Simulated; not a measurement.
# AuP3O6, r2SCAN: a self-consistent calculation at fixed positions

Program: an electronic-structure code (development build), plane waves with its own PAW datasets. The cell is a slab in vacuum. It was generated, and needn't be a real material.

## Input

Lengths are in Å, energies in eV and positions fractional. Keys for the starting density, mixing and convergence are left out.

```yaml
crystal:
  lattice:
    - [7.907162, 0.0, 0.0]
    - [-0.654942, 3.259002, 0.0]
    - [0.0, 0.0, 20.24207322]
  atoms:
    - { symbol: Au, position: [0.263416, 0.184692, 0.53592713] }
    - { symbol: P, position: [0.599417, 0.48697, 0.57603472] }
    - { symbol: P, position: [0.920564, 0.731231, 0.48623708] }
    - { symbol: O, position: [0.899565, 0.205531, 0.41991746] }
    - { symbol: O, position: [0.212195, 0.876888, 0.44390527] }
    - { symbol: O, position: [0.863154, 0.666978, 0.58008254] }
    - { symbol: O, position: [0.675814, 0.594835, 0.49313847] }
    - { symbol: O, position: [0.086833, 0.298269, 0.54928941] }
    - { symbol: O, position: [0.479061, 0.051691, 0.53482675] }
    - { symbol: P, position: [0.56403, 0.017392, 0.4333578] }
kpoints:
  mp_grid: { grid: [3, 6, 1], shift: [0.5, 0.5, 0.0] }
magnetization:
  spin_polarized: false
scf:
  occupations: { method: fermi_dirac }
  lower_state_search: "off"
hamiltonian:
  pseudopotentials: { kind: paw }
  xc: r2scan
efield:
  axis: 3
  dipole_correction: true
basis:
  ecutwfc: 500
```

## Result

- Free energy: -18830.2233 eV per cell, -1883.0223 eV per atom (its zero depends on the PAW datasets)
- Energy extrapolated to zero smearing: -18830.1487 eV per cell
- Valence electrons: 70
- k-points at the start of the run: 9
- Spin: not polarised

Electrons near each atom are the smooth valence density's integral over a sphere (radii in Å: Au 1.40, P 1.39, O 0.95). The spheres may overlap, only waves up to 11 Å⁻¹ are summed, and the values aren't ionic charges.

| Atom | Electrons |
|---|---|
| Au 1 | 19.46 |
| P 2 | 5.05 |
| P 3 | 4.43 |
| O 4 | 5.39 |
| O 5 | 5.36 |
| O 6 | 5.50 |
| O 7 | 5.75 |
| O 8 | 6.12 |
| O 9 | 5.86 |
| P 10 | 3.77 |

Long-wave Fourier components of the smooth valence density, as its integral over the cell times exp(-iG·r), in electrons:

| h k l | d, Å | Re | Im |
|---|---|---|---|
| 0 0 1 | 20.242 | -65.4 | 4.80 |
| 0 0 2 | 10.121 | 52.7 | -8.97 |
| 1 0 0 | 7.752 | 1.71 | -7.91 |
| 1 0 1 | 7.239 | 1.19 | 7.17 |
| 1 0 -1 | 7.239 | -3.55 | 9.45 |
| 0 0 3 | 6.747 | -35.5 | 12.1 |
| 1 0 2 | 6.154 | -5.10 | -7.16 |
| 1 0 -2 | 6.154 | 4.46 | -11.2 |
| 1 0 3 | 5.090 | 9.63 | 7.22 |
| 1 0 -3 | 5.090 | -4.70 | 12.2 |
| 0 0 4 | 5.061 | 17.8 | -14.0 |
| 1 0 4 | 4.238 | -14.1 | -6.45 |
| 1 0 -4 | 4.238 | 4.60 | -11.6 |
| 0 0 5 | 4.048 | -3.07 | 14.7 |

This state isn't known to be the ground state.
